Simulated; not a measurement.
# Er2O8P2, PBE: a self-consistent calculation at fixed positions

Program: an electronic-structure code (development build), plane waves with its own PAW datasets. The cell is a crystal's, with a point defect. It was generated, and needn't be a real material.

## Input

Lengths are in Å, energies in eV and positions fractional. Keys for the starting density, mixing and convergence are left out.

```yaml
crystal:
  lattice:
    - [-3.631026, 3.456759, 3.044337]
    - [3.522556, -3.515642, 2.987689]
    - [3.613394, 3.498009, -3.111606]
  atoms:
    - { symbol: Er, position: [0.875439, 0.133414, 0.754824] }
    - { symbol: Er, position: [0.127623, 0.878096, 0.248243] }
    - { symbol: O, position: [0.634565, 0.386254, 0.267836] }
    - { symbol: P, position: [0.389314, 0.633833, 0.748147] }
    - { symbol: O, position: [0.279333, 0.204226, 0.065203] }
    - { symbol: O, position: [0.205167, 0.638368, 0.91741] }
    - { symbol: O, position: [0.649778, 0.217491, 0.427868] }
    - { symbol: O, position: [0.193426, 0.271173, 0.565929] }
    - { symbol: O, position: [0.72992, 0.793267, 0.926757] }
    - { symbol: O, position: [0.786658, 0.710219, 0.42074] }
    - { symbol: O, position: [0.350983, 0.780907, 0.584247] }
    - { symbol: P, position: [0.778455, 0.347972, 0.083261] }
kpoints:
  mp_grid: { grid: [4, 4, 4], shift: [0.5, 0.0, 0.5] }
magnetization:
  spin_polarized: false
scf:
  occupations: { method: fermi_dirac }
  lower_state_search: "off"
hamiltonian:
  pseudopotentials: { kind: paw }
  xc: pbe
basis:
  ecutwfc: 420
```

## Result

- Free energy: -30217.6128 eV per cell, -2518.1344 eV per atom (its zero depends on the PAW datasets)
- Energy extrapolated to zero smearing: -30217.1052 eV per cell
- Valence electrons: 102
- k-points at the start of the run: 32
- Spin: not polarised

Electrons near each atom are the smooth valence density's integral over a sphere (radii in Å: Er 1.40, O 0.95, P 1.39). The spheres may overlap, only waves up to 11 Å⁻¹ are summed, and the values aren't ionic charges.

| Atom | Electrons |
|---|---|
| Er 1 | 20.19 |
| Er 2 | 20.12 |
| O 3 | 5.85 |
| P 4 | 8.78 |
| O 5 | 5.54 |
| O 6 | 5.76 |
| O 7 | 5.59 |
| O 8 | 5.79 |
| O 9 | 5.87 |
| O 10 | 5.60 |
| O 11 | 5.95 |
| P 12 | 5.53 |

Long-wave Fourier components of the smooth valence density, as its integral over the cell times exp(-iG·r), in electrons:

| h k l | d, Å | Re | Im |
|---|---|---|---|
| 1 -1 0 | 4.993 | 0.81 | -1.32 |
| 0 0 1 | 4.965 | -1.54 | -0.58 |
| 1 0 -1 | 4.687 | 15.7 | -3.70 |
| 0 1 -1 | 4.600 | -13.3 | 1.39 |
| 0 1 0 | 4.526 | 16.7 | -0.49 |
| 1 0 0 | 4.511 | 16.7 | -0.36 |
| 1 -1 -1 | 3.566 | 47.8 | 3.56 |
| 1 -1 1 | 3.477 | -42.5 | -1.16 |
| 1 1 -1 | 3.014 | -2.60 | 4.67 |
| 1 0 -2 | 2.851 | -2.20 | -4.22 |
| 2 -1 -1 | 2.840 | 4.45 | 4.40 |
| 0 1 -2 | 2.808 | -7.74 | 3.98 |
| 1 -2 0 | 2.787 | -9.66 | 2.05 |
| 1 -2 1 | 2.782 | -8.55 | -0.63 |

This state isn't known to be the ground state.
